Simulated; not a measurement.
# Au4Lu2, PBE: a self-consistent calculation at fixed positions

Program: an electronic-structure code (development build), plane waves with its own PAW datasets. The cell is a known structure type with other elements put in, at an estimated volume. It was generated, and needn't be a real material.

## Input

Lengths are in Å, energies in eV and positions fractional. Keys for the starting density, mixing and convergence are left out.

```yaml
crystal:
  lattice:
    - [0.0, 3.886122, 3.886122]
    - [3.886122, 0.0, 3.886122]
    - [3.886122, 3.886122, 0.0]
  atoms:
    - { symbol: Au, position: [0.625, 0.625, 0.625] }
    - { symbol: Au, position: [0.125, 0.625, 0.625] }
    - { symbol: Au, position: [0.625, 0.625, 0.125] }
    - { symbol: Au, position: [0.625, 0.125, 0.625] }
    - { symbol: Lu, position: [0.0, 0.0, 0.0] }
    - { symbol: Lu, position: [0.25, 0.25, 0.25] }
kpoints:
  mp_grid: { grid: [4, 4, 4], shift: [0.0, 0.0, 0.0] }
magnetization:
  spin_polarized: false
scf:
  occupations: { method: fermi_dirac }
  lower_state_search: "off"
hamiltonian:
  pseudopotentials: { kind: paw }
  xc: pbe
basis:
  ecutwfc: 420
```

## Result

- Free energy: -82065.0280 eV per cell, -13677.5047 eV per atom (its zero depends on the PAW datasets)
- Energy extrapolated to zero smearing: -82064.9549 eV per cell
- Valence electrons: 126
- k-points at the start of the run: 8
- Spin: not polarised

Electrons near each atom are the smooth valence density's integral over a sphere (radii in Å: Au 1.40, Lu 1.40). The spheres may overlap, only waves up to 11 Å⁻¹ are summed, and the values aren't ionic charges.

| Atom | Electrons |
|---|---|
| Au 1 | 18.02 |
| Au 2 | 18.02 |
| Au 3 | 18.02 |
| Au 4 | 18.02 |
| Lu 5 | 22.80 |
| Lu 6 | 22.80 |

Long-wave Fourier components of the smooth valence density, as its integral over the cell times exp(-iG·r), in electrons:

| h k l | d, Å | Re | Im |
|---|---|---|---|
| 0 0 1 | 4.487 | -0.87 | 0.87 |
| 0 1 0 | 4.487 | -0.87 | 0.87 |
| 1 0 0 | 4.487 | -0.87 | 0.87 |
| 1 1 1 | 4.487 | -0.87 | -0.87 |
| 0 1 -1 | 2.748 | 32.4 | 0.00 |
| 1 0 -1 | 2.748 | 32.4 | 0.00 |
| 1 1 2 | 2.748 | 32.4 | 0.00 |
| 1 -1 0 | 2.748 | 32.4 | 0.00 |
| 1 2 1 | 2.748 | 32.4 | 0.00 |
| 2 1 1 | 2.748 | 32.4 | 0.00 |
| 0 1 2 | 2.343 | 27.1 | 27.1 |
| 0 2 1 | 2.343 | 27.1 | 27.1 |
| 1 0 2 | 2.343 | 27.1 | 27.1 |
| 1 1 -1 | 2.343 | 27.1 | -27.1 |

This state isn't known to be the ground state.
